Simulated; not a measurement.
# Mo4Sn8, PBE: a self-consistent calculation at fixed positions

Program: an electronic-structure code (development build), plane waves with its own PAW datasets. The cell is a known structure type with other elements put in, at an estimated volume. It was generated, and needn't be a real material.

## Input

Lengths are in Å, energies in eV and positions fractional. Keys for the starting density, mixing and convergence are left out.

```yaml
crystal:
  lattice:
    - [0.0, 5.678275, 0.0]
    - [0.0, -2.839138, 9.674155]
    - [4.944277, 2.839138, 0.0]
  atoms:
    - { symbol: Mo, position: [0.126, 0.252, 0.0] }
    - { symbol: Mo, position: [0.874, 0.748, 0.0] }
    - { symbol: Mo, position: [0.124, 0.248, 0.5] }
    - { symbol: Mo, position: [0.376, 0.752, 0.5] }
    - { symbol: Sn, position: [0.833, 0.0, 0.334] }
    - { symbol: Sn, position: [0.167, 0.0, 0.666] }
    - { symbol: Sn, position: [0.417, 0.5, 0.166] }
    - { symbol: Sn, position: [0.083, 0.5, 0.834] }
    - { symbol: Sn, position: [0.417, 0.834, 0.0] }
    - { symbol: Sn, position: [0.583, 0.166, 0.0] }
    - { symbol: Sn, position: [0.833, 0.666, 0.5] }
    - { symbol: Sn, position: [0.667, 0.334, 0.5] }
kpoints:
  mp_grid: { grid: [4, 2, 4], shift: [0.0, 0.0, 0.0] }
magnetization:
  spin_polarized: false
scf:
  occupations: { method: fermi_dirac }
  lower_state_search: "off"
hamiltonian:
  pseudopotentials: { kind: paw }
  xc: pbe
basis:
  ecutwfc: 420
```

## Result

- Free energy: -68017.1031 eV per cell, -5668.0919 eV per atom (its zero depends on the PAW datasets)
- Energy extrapolated to zero smearing: -68016.9718 eV per cell
- Valence electrons: 168
- k-points at the start of the run: 14
- Spin: not polarised

Electrons near each atom are the smooth valence density's integral over a sphere (radii in Å: Mo 1.40, Sn 1.40). The spheres may overlap, only waves up to 11 Å⁻¹ are summed, and the values aren't ionic charges.

| Atom | Electrons |
|---|---|
| Mo 1 | 12.56 |
| Mo 2 | 12.56 |
| Mo 3 | 12.56 |
| Mo 4 | 12.56 |
| Sn 5 | 12.24 |
| Sn 6 | 12.24 |
| Sn 7 | 12.24 |
| Sn 8 | 12.24 |
| Sn 9 | 12.23 |
| Sn 10 | 12.23 |
| Sn 11 | 12.23 |
| Sn 12 | 12.23 |

Long-wave Fourier components of the smooth valence density, as its integral over the cell times exp(-iG·r), in electrons:

| h k l | d, Å | Re | Im |
|---|---|---|---|
| 0 2 0 | 4.837 | -21.4 | 0.00 |
| 1 0 0 | 4.772 | 7.19 | -7.19 |
| 1 0 1 | 4.772 | 7.19 | 7.19 |
| 1 -1 0 | 4.772 | 7.19 | 7.19 |
| 1 -1 1 | 4.772 | 7.19 | -7.19 |
| 0 1 1 | 4.403 | -0.44 | 0.00 |
| 0 1 -1 | 4.403 | -0.44 | 0.00 |
| 1 -2 1 | 3.914 | -4.29 | -4.29 |
| 1 1 0 | 3.914 | -4.30 | -4.30 |
| 1 1 1 | 3.914 | -4.30 | 4.30 |
| 1 -2 0 | 3.914 | -4.29 | 4.29 |
| 1 2 0 | 3.043 | 11.7 | -11.7 |
| 1 2 1 | 3.043 | 11.7 | 11.7 |
| 1 -3 0 | 3.043 | 11.7 | 11.7 |

This state isn't known to be the ground state.
